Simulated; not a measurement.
# Tl2Ga2Se4, r2SCAN: a self-consistent calculation at fixed positions

Program: an electronic-structure code (development build), plane waves with its own PAW datasets. The cell is strained, with displaced atoms. It was generated, and needn't be a real material.

## Input

Lengths are in Å, energies in eV and positions fractional. Keys for the starting density, mixing and convergence are left out.

```yaml
crystal:
  lattice:
    - [-0.04982, 0.013694, 6.506598]
    - [4.033976, -4.125724, 3.213446]
    - [4.063502, 4.10543, -3.275967]
  atoms:
    - { symbol: Tl, position: [0.217423, 0.050729, 0.998252] }
    - { symbol: Tl, position: [0.733992, 0.004007, 0.028648] }
    - { symbol: Ga, position: [0.69647, 0.519611, 0.560559] }
    - { symbol: Ga, position: [0.246703, 0.489554, 0.506347] }
    - { symbol: Se, position: [0.655422, 0.52671, 0.82327] }
    - { symbol: Se, position: [0.141271, 0.203477, 0.482469] }
    - { symbol: Se, position: [0.384815, 0.468975, 0.213336] }
    - { symbol: Se, position: [0.875461, 0.827178, 0.493127] }
kpoints:
  mp_grid: { grid: [4, 3, 3], shift: [0.0, 0.0, 0.0] }
magnetization:
  spin_polarized: false
scf:
  occupations: { method: cold, width: 0.041 }
  lower_state_search: "off"
hamiltonian:
  pseudopotentials: { kind: paw }
  xc: r2scan
basis:
  ecutwfc: 500
```

## Result

- Free energy: -52412.2273 eV per cell, -6551.5284 eV per atom (its zero depends on the PAW datasets)
- Energy extrapolated to zero smearing: -52412.2273 eV per cell
- Valence electrons: 116
- k-points at the start of the run: 19
- Spin: not polarised

Electrons near each atom are the smooth valence density's integral over a sphere (radii in Å: Tl 1.40, Ga 1.40, Se 1.40). The spheres may overlap, only waves up to 11 Å⁻¹ are summed, and the values aren't ionic charges.

| Atom | Electrons |
|---|---|
| Tl 1 | 11.18 |
| Tl 2 | 11.18 |
| Ga 3 | 12.82 |
| Ga 4 | 12.29 |
| Se 5 | 15.62 |
| Se 6 | 15.07 |
| Se 7 | 15.14 |
| Se 8 | 15.01 |

Long-wave Fourier components of the smooth valence density, as its integral over the cell times exp(-iG·r), in electrons:

| h k l | d, Å | Re | Im |
|---|---|---|---|
| 0 1 0 | 5.791 | -19.3 | -4.33 |
| 0 0 1 | 5.763 | -20.0 | -0.41 |
| 1 0 0 | 5.118 | -1.91 | 0.86 |
| 1 0 -1 | 5.110 | 1.36 | 4.66 |
| 1 1 -1 | 5.097 | -13.6 | -4.95 |
| 1 1 0 | 5.034 | 1.74 | 0.47 |
| 0 1 -1 | 4.122 | 24.8 | 3.13 |
| 0 1 1 | 4.048 | 13.3 | -7.59 |
| 2 1 -1 | 3.253 | 15.0 | -21.1 |
| 1 -1 0 | 3.219 | 46.4 | 0.26 |
| 1 -1 -1 | 3.199 | -34.5 | -1.62 |
| 1 1 -2 | 3.199 | -29.8 | 4.25 |
| 1 0 1 | 3.190 | -34.3 | 4.88 |
| 1 2 -1 | 3.189 | 36.4 | -5.48 |

This state isn't known to be the ground state.
